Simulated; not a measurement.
# O7Sc2Si2, PBE: a self-consistent calculation at fixed positions

Program: an electronic-structure code (development build), plane waves with its own PAW datasets. The cell matches entry 1528085 of the Crystallography Open Database, at 0.996 times its volume per atom.

## Input

Lengths are in Å, energies in eV and positions fractional. Keys for the starting density, mixing and convergence are left out.

```yaml
crystal:
  lattice:
    - [3.247246, 4.243441, 0.0]
    - [3.247246, -4.243441, 0.0]
    - [1.033546, 0.0, -4.560216]
  atoms:
    - { symbol: O, position: [0.3934, 0.0782, 0.7863] }
    - { symbol: O, position: [0.9218, 0.6066, 0.2137] }
    - { symbol: O, position: [0.6066, 0.9218, 0.2137] }
    - { symbol: O, position: [0.0782, 0.3934, 0.7863] }
    - { symbol: O, position: [0.0, 0.0, 0.5] }
    - { symbol: O, position: [0.3934, 0.3934, 0.2792] }
    - { symbol: O, position: [0.6066, 0.6066, 0.7208] }
    - { symbol: Sc, position: [0.30944, 0.69056, 0.0] }
    - { symbol: Sc, position: [0.69056, 0.30944, 0.0] }
    - { symbol: Si, position: [0.22379, 0.22379, 0.59156] }
    - { symbol: Si, position: [0.77621, 0.77621, 0.40844] }
kpoints:
  mp_grid: { grid: [4, 4, 4], shift: [0.0, 0.0, 0.5] }
magnetization:
  spin_polarized: false
scf:
  occupations: { method: fermi_dirac }
  lower_state_search: "off"
hamiltonian:
  pseudopotentials: { kind: paw }
  xc: pbe
basis:
  ecutwfc: 420
```

## Result

- Free energy: -9532.6105 eV per cell, -866.6010 eV per atom (its zero depends on the PAW datasets)
- Energy extrapolated to zero smearing: -9532.6105 eV per cell
- Valence electrons: 72
- k-points at the start of the run: 20
- Spin: not polarised

Electrons near each atom are the smooth valence density's integral over a sphere (radii in Å: O 0.95, Sc 1.40, Si 1.40). The spheres may overlap, only waves up to 11 Å⁻¹ are summed, and the values aren't ionic charges.

| Atom | Electrons |
|---|---|
| O 1 | 5.87 |
| O 2 | 5.87 |
| O 3 | 5.87 |
| O 4 | 5.87 |
| O 5 | 6.02 |
| O 6 | 5.90 |
| O 7 | 5.90 |
| Sc 8 | 9.93 |
| Sc 9 | 9.93 |
| Si 10 | 7.35 |
| Si 11 | 7.35 |

Long-wave Fourier components of the smooth valence density, as its integral over the cell times exp(-iG·r), in electrons:

| h k l | d, Å | Re | Im |
|---|---|---|---|
| 0 1 0 | 5.076 | -7.57 | 0.00 |
| 1 0 0 | 5.076 | -7.57 | 0.00 |
| 0 0 1 | 4.560 | 10.4 | 0.00 |
| 1 -1 0 | 4.243 | -0.33 | 0.00 |
| 0 1 1 | 3.737 | -2.95 | 0.00 |
| 1 0 1 | 3.737 | -2.95 | 0.00 |
| 1 1 0 | 3.167 | -0.73 | 0.00 |
| 0 1 -1 | 3.128 | -13.5 | 0.00 |
| 1 0 -1 | 3.128 | -13.5 | 0.00 |
| 1 -1 1 | 3.107 | -19.1 | 0.00 |
| 1 -1 -1 | 3.107 | -19.1 | 0.00 |
| 1 1 1 | 2.921 | 16.7 | 0.00 |
| 1 -2 0 | 2.583 | 6.36 | 0.00 |
| 2 -1 0 | 2.583 | 6.36 | 0.00 |

This state isn't known to be the ground state.
